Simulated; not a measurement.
# HfGa3, r2SCAN: a self-consistent calculation at fixed positions

Program: an electronic-structure code (development build), plane waves with its own PAW datasets. The cell is strained, with displaced atoms. It was generated, and needn't be a real material.

## Input

Lengths are in Å, energies in eV and positions fractional. Keys for the starting density, mixing and convergence are left out.

```yaml
crystal:
  lattice:
    - [0.048237, 3.855259, -0.041032]
    - [3.954788, 0.048237, -0.076348]
    - [2.090353, 1.999494, -4.571918]
  atoms:
    - { symbol: Hf, position: [0.991885, 0.015016, 0.975076] }
    - { symbol: Ga, position: [0.516449, 0.511704, 0.01246] }
    - { symbol: Ga, position: [0.751074, 0.281027, 0.502] }
    - { symbol: Ga, position: [0.243713, 0.786934, 0.497548] }
kpoints:
  mp_grid: { grid: [5, 5, 4], shift: [0.5, 0.0, 0.0] }
magnetization:
  spin_polarized: false
scf:
  occupations: { method: fermi_dirac }
  lower_state_search: "off"
hamiltonian:
  pseudopotentials: { kind: paw }
  xc: r2scan
basis:
  ecutwfc: 500
```

## Result

- Free energy: -27105.3204 eV per cell, -6776.3301 eV per atom (its zero depends on the PAW datasets)
- Energy extrapolated to zero smearing: -27105.3059 eV per cell
- Valence electrons: 65
- k-points at the start of the run: 51
- Spin: not polarised

Electrons near each atom are the smooth valence density's integral over a sphere (radii in Å: Hf 1.40, Ga 1.40). The spheres may overlap, only waves up to 11 Å⁻¹ are summed, and the values aren't ionic charges.

| Atom | Electrons |
|---|---|
| Hf 1 | 24.03 |
| Ga 2 | 12.21 |
| Ga 3 | 12.10 |
| Ga 4 | 12.10 |

Long-wave Fourier components of the smooth valence density, as its integral over the cell times exp(-iG·r), in electrons:

| h k l | d, Å | Re | Im |
|---|---|---|---|
| 0 0 1 | 4.510 | 10.2 | 2.47 |
| 0 1 1 | 3.672 | 9.50 | 2.78 |
| 1 0 1 | 3.570 | 8.35 | 5.78 |
| 0 1 0 | 3.569 | 9.64 | -1.15 |
| 1 0 0 | 3.518 | 9.73 | 2.02 |
| 1 1 1 | 2.793 | 7.72 | 3.09 |
| 1 -1 0 | 2.726 | 7.86 | -1.83 |
| 0 1 2 | 2.439 | 6.47 | 5.07 |
| 1 1 2 | 2.421 | 37.3 | -1.78 |
| 1 0 2 | 2.394 | 6.73 | 7.24 |
| 0 1 -1 | 2.349 | 5.49 | -3.48 |
| 1 0 -1 | 2.347 | 6.21 | -1.30 |
| 1 -1 -1 | 2.346 | 37.2 | 3.74 |
| 1 1 0 | 2.331 | 37.0 | -5.03 |

This state isn't known to be the ground state.
